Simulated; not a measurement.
# Rh2Mo2, HSE06 with spin-orbit coupling: a self-consistent calculation at fixed positions

Program: an electronic-structure code (development build), plane waves with its own PAW datasets. The cell is a known structure type with other elements put in, then strained and with its atoms displaced. It was generated, and needn't be a real material.

## Input

Lengths are in Å, energies in eV and positions fractional. Keys for the starting density, mixing and convergence are left out.

```yaml
crystal:
  lattice:
    - [4.242016, -0.008105, 0.01155]
    - [-0.005036, 2.643673, 0.003598]
    - [0.012528, 0.00628, 4.598253]
  atoms:
    - { symbol: Rh, position: [0.242988, 0.501452, 0.676038] }
    - { symbol: Rh, position: [0.769225, 0.525778, 0.317041] }
    - { symbol: Mo, position: [0.27847, 0.01075, 0.196944] }
    - { symbol: Mo, position: [0.760371, 0.960501, 0.801425] }
kpoints:
  mp_grid: { grid: [3, 4, 2], shift: [0, 0, 0] }
magnetization:
  noncollinear: true
  spin_orbit: true
scf:
  occupations: { method: fermi_dirac }
hamiltonian:
  pseudopotentials: { kind: paw_fr }
  xc: hse06
basis:
  ecutwfc: 420
```

## Result

The hybrid ran on the mesh above. Its free energy and density were then corrected to a 4×7×4 mesh, by adding the change that a PBE run showed between the two meshes.

- Free energy: -22721.1942 eV per cell, -5680.2985 eV per atom (its zero depends on the PAW datasets)
- Valence electrons: 62
- k-points at the start of the run: 14
- Spin: spinor wavefunctions, with every site's spin moment under 0.01 μB

Electrons near each atom are the smooth valence density's integral over a sphere (radii in Å: Rh 1.40, Mo 1.40). The spheres may overlap, only waves up to 11 Å⁻¹ are summed, and the values aren't ionic charges.

| Atom | Electrons |
|---|---|
| Rh 1 | 17.05 |
| Rh 2 | 17.06 |
| Mo 3 | 13.20 |
| Mo 4 | 13.22 |

Long-wave Fourier components of the smooth valence density, as its integral over the cell times exp(-iG·r), in electrons:

| h k l | d, Å | Re | Im |
|---|---|---|---|
| 0 0 1 | 4.598 | -4.93 | -0.22 |
| 1 0 0 | 4.242 | 1.04 | 0.06 |
| 1 0 1 | 3.126 | 3.78 | 1.51 |
| 1 0 -1 | 3.109 | -5.93 | -0.65 |
| 0 1 0 | 2.644 | -5.86 | 2.83 |
| 0 0 2 | 2.299 | -18.9 | -0.53 |
| 0 1 1 | 2.295 | 9.81 | -0.34 |
| 0 1 -1 | 2.289 | 10.8 | -0.19 |
| 1 -1 0 | 2.248 | 0.94 | -0.23 |
| 1 1 0 | 2.240 | -4.71 | 0.38 |
| 2 0 0 | 2.121 | -23.4 | 3.37 |
| 1 0 2 | 2.026 | -16.1 | 0.49 |
| 1 -1 1 | 2.020 | -19.9 | 0.80 |
| 1 -1 -1 | 2.019 | 20.4 | -1.52 |

This state isn't known to be the ground state.
